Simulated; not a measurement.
# Ru16Th8, r2SCAN: a self-consistent calculation at fixed positions

Program: an electronic-structure code (development build), plane waves with its own PAW datasets. The cell is disordered. It was generated, and needn't be a real material.

## Input

Lengths are in Å, energies in eV and positions fractional. Keys for the starting density, mixing and convergence are left out.

```yaml
crystal:
  lattice:
    - [8.739769, 1.178073, 1.692633]
    - [-1.498584, 8.376241, -1.105386]
    - [0.174451, 0.037592, 6.638533]
  atoms:
    - { symbol: Ru, position: [0.634118, 0.44993, 0.335923] }
    - { symbol: Ru, position: [0.112768, 0.431727, 0.521717] }
    - { symbol: Ru, position: [0.326778, 0.26008, 0.53052] }
    - { symbol: Ru, position: [0.04335, 0.808721, 0.68441] }
    - { symbol: Ru, position: [0.094771, 0.069221, 0.546965] }
    - { symbol: Ru, position: [0.478386, 0.692242, 0.154714] }
    - { symbol: Ru, position: [0.73272, 0.829778, 0.5326] }
    - { symbol: Ru, position: [0.097726, 0.185983, 0.233438] }
    - { symbol: Ru, position: [0.216181, 0.0215, 0.82626] }
    - { symbol: Ru, position: [0.433536, 0.993712, 0.514824] }
    - { symbol: Ru, position: [0.215221, 0.671624, 0.370644] }
    - { symbol: Ru, position: [0.511229, 0.909721, 0.812073] }
    - { symbol: Ru, position: [0.549436, 0.157718, 0.223041] }
    - { symbol: Ru, position: [0.999625, 0.840503, 0.335206] }
    - { symbol: Ru, position: [0.882752, 0.359294, 0.370219] }
    - { symbol: Ru, position: [0.766937, 0.082645, 0.367574] }
    - { symbol: Th, position: [0.789559, 0.032531, 0.897019] }
    - { symbol: Th, position: [0.359259, 0.38399, 0.142803] }
    - { symbol: Th, position: [0.790908, 0.717471, 0.092513] }
    - { symbol: Th, position: [0.298521, 0.947966, 0.179609] }
    - { symbol: Th, position: [0.579484, 0.243309, 0.726437] }
    - { symbol: Th, position: [0.469438, 0.582902, 0.724185] }
    - { symbol: Th, position: [0.139191, 0.649327, 0.974653] }
    - { symbol: Th, position: [0.040167, 0.299055, 0.892083] }
kpoints:
  mp_grid: { grid: [2, 2, 3], shift: [0.0, 0.0, 0.0] }
magnetization:
  spin_polarized: false
scf:
  occupations: { method: cold, width: 0.1203 }
  lower_state_search: "off"
hamiltonian:
  pseudopotentials: { kind: paw }
  xc: r2scan
basis:
  ecutwfc: 500
```

## Result

- Free energy: -200196.3636 eV per cell, -8341.5152 eV per atom (its zero depends on the PAW datasets)
- Energy extrapolated to zero smearing: -200196.3621 eV per cell
- Valence electrons: 352
- k-points at the start of the run: 8
- Spin: not polarised

Electrons near each atom are the smooth valence density's integral over a sphere (radii in Å: Ru 1.40, Th 1.40). The spheres may overlap, only waves up to 11 Å⁻¹ are summed, and the values aren't ionic charges.

| Atom | Electrons |
|---|---|
| Ru 1 | 15.17 |
| Ru 2 | 15.39 |
| Ru 3 | 15.44 |
| Ru 4 | 15.37 |
| Ru 5 | 15.67 |
| Ru 6 | 15.40 |
| Ru 7 | 15.26 |
| Ru 8 | 15.56 |
| Ru 9 | 15.40 |
| Ru 10 | 15.47 |
| Ru 11 | 15.52 |
| Ru 12 | 15.53 |
| Ru 13 | 15.44 |
| Ru 14 | 15.61 |
| Ru 15 | 15.20 |
| Ru 16 | 15.23 |
| Th 17 | 8.82 |
| Th 18 | 8.88 |
| Th 19 | 8.75 |
| Th 20 | 9.09 |
| Th 21 | 8.80 |
| Th 22 | 8.75 |
| Th 23 | 8.91 |
| Th 24 | 8.87 |

Long-wave Fourier components of the smooth valence density, as its integral over the cell times exp(-iG·r), in electrons:

| h k l | d, Å | Re | Im |
|---|---|---|---|
| 1 0 0 | 8.763 | 1.13 | -30.3 |
| 0 1 0 | 8.504 | 45.3 | -6.06 |
| 0 0 1 | 6.442 | -57.3 | -33.6 |
| 1 -1 0 | 6.228 | 3.20 | 0.79 |
| 1 1 0 | 5.984 | -2.93 | 2.28 |
| 1 0 1 | 5.799 | -2.42 | -0.01 |
| 0 1 -1 | 5.450 | 6.88 | -7.27 |
| 1 -1 1 | 5.114 | -0.75 | 14.3 |
| 0 1 1 | 4.869 | -19.7 | 39.9 |
| 1 0 -1 | 4.740 | -33.5 | 0.82 |
| 1 1 1 | 4.522 | 8.88 | -36.0 |
| 2 0 0 | 4.382 | 18.5 | -34.9 |
| 1 1 -1 | 4.258 | 6.34 | 7.46 |
| 0 2 0 | 4.252 | -8.17 | 6.87 |

This state isn't known to be the ground state.
